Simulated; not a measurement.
# B3Ni9Li3, LDA: a self-consistent calculation at fixed positions

Program: an electronic-structure code (development build), plane waves with its own PAW datasets. The cell is a known structure type with other elements put in, then strained and with its atoms displaced. It was generated, and needn't be a real material.

## Input

Lengths are in Å, energies in eV and positions fractional. Keys for the starting density, mixing and convergence are left out.

```yaml
crystal:
  lattice:
    - [4.14828, 7.015212, -0.079721]
    - [-4.266536, 7.083487, -0.06611]
    - [-0.004079, -0.025233, 2.467018]
  atoms:
    - { symbol: B, position: [0.992537, 0.992945, 0.569291], spin: 0.0 }
    - { symbol: B, position: [0.325157, 0.337025, 0.919231], spin: 0.0 }
    - { symbol: B, position: [0.692377, 0.663264, 0.004723], spin: 0.0 }
    - { symbol: Ni, position: [0.53275, 0.309903, 0.523444], spin: 2.0 }
    - { symbol: Ni, position: [0.32179, 0.164263, 0.451851], spin: 2.0 }
    - { symbol: Ni, position: [0.148251, 0.539975, 0.494188], spin: 2.0 }
    - { symbol: Ni, position: [0.836704, 0.683389, 0.475886], spin: 2.0 }
    - { symbol: Ni, position: [0.479927, 0.846235, 0.39708], spin: 2.0 }
    - { symbol: Ni, position: [0.67207, 0.461016, 0.451617], spin: 2.0 }
    - { symbol: Li, position: [0.328422, 0.674878, 0.976885], spin: 0.0 }
    - { symbol: Li, position: [0.647519, 0.002796, 0.985348], spin: 0.0 }
    - { symbol: Li, position: [0.968141, 0.351947, 0.019757], spin: 0.0 }
    - { symbol: Ni, position: [0.822199, 0.149097, 0.977483], spin: 2.0 }
    - { symbol: Ni, position: [0.161867, 0.020855, 0.96764], spin: 2.0 }
    - { symbol: Ni, position: [0.0061, 0.816832, 0.034653], spin: 2.0 }
kpoints:
  mp_grid: { grid: [3, 3, 7], shift: [0.0, 0.0, 0.5] }
magnetization:
  spin_polarized: true
scf:
  occupations: { method: fermi_dirac }
hamiltonian:
  pseudopotentials: { kind: paw }
  xc: lda
basis:
  ecutwfc: 420
```

## Result

- Free energy: -53016.0547 eV per cell, -3534.4036 eV per atom (its zero depends on the PAW datasets)
- Energy extrapolated to zero smearing: -53015.9425 eV per cell
- Valence electrons: 180
- k-points at the start of the run: 32
- Spin: collinear, with every site's spin moment under 0.01 μB

Electrons near each atom are the smooth valence density's integral over a sphere (radii in Å: B 1.15, Ni 1.38, Li 1.40). The spheres may overlap, only waves up to 11 Å⁻¹ are summed, and the values aren't ionic charges.

| Atom | Electrons |
|---|---|
| B 1 | 4.07 |
| B 2 | 3.43 |
| B 3 | 3.66 |
| Ni 4 | 18.45 |
| Ni 5 | 18.37 |
| Ni 6 | 18.23 |
| Ni 7 | 18.71 |
| Ni 8 | 18.04 |
| Ni 9 | 18.17 |
| Li 10 | 3.10 |
| Li 11 | 3.28 |
| Li 12 | 3.07 |
| Ni 13 | 18.57 |
| Ni 14 | 18.34 |
| Ni 15 | 18.57 |

Long-wave Fourier components of the smooth valence density, as its integral over the cell times exp(-iG·r), in electrons:

| h k l | d, Å | Re | Im |
|---|---|---|---|
| 0 1 0 | 7.278 | 5.92 | -0.87 |
| 1 0 0 | 7.173 | 3.67 | 2.67 |
| 1 1 0 | 7.048 | 3.49 | 5.77 |
| 1 -1 0 | 4.207 | 11.4 | -42.3 |
| 1 2 0 | 4.131 | 9.25 | -42.7 |
| 2 1 0 | 4.074 | 9.92 | 42.6 |
| 0 2 0 | 3.639 | -6.48 | -6.76 |
| 2 0 0 | 3.586 | -2.01 | -5.67 |
| 2 2 0 | 3.524 | -1.83 | 5.30 |
| 1 -2 0 | 2.760 | 14.0 | 8.79 |
| 2 -1 0 | 2.742 | 8.02 | -0.04 |
| 1 3 0 | 2.724 | 16.7 | -4.71 |
| 2 3 0 | 2.686 | 4.20 | 4.46 |
| 3 1 0 | 2.680 | 6.70 | -6.75 |

This state isn't known to be the ground state.
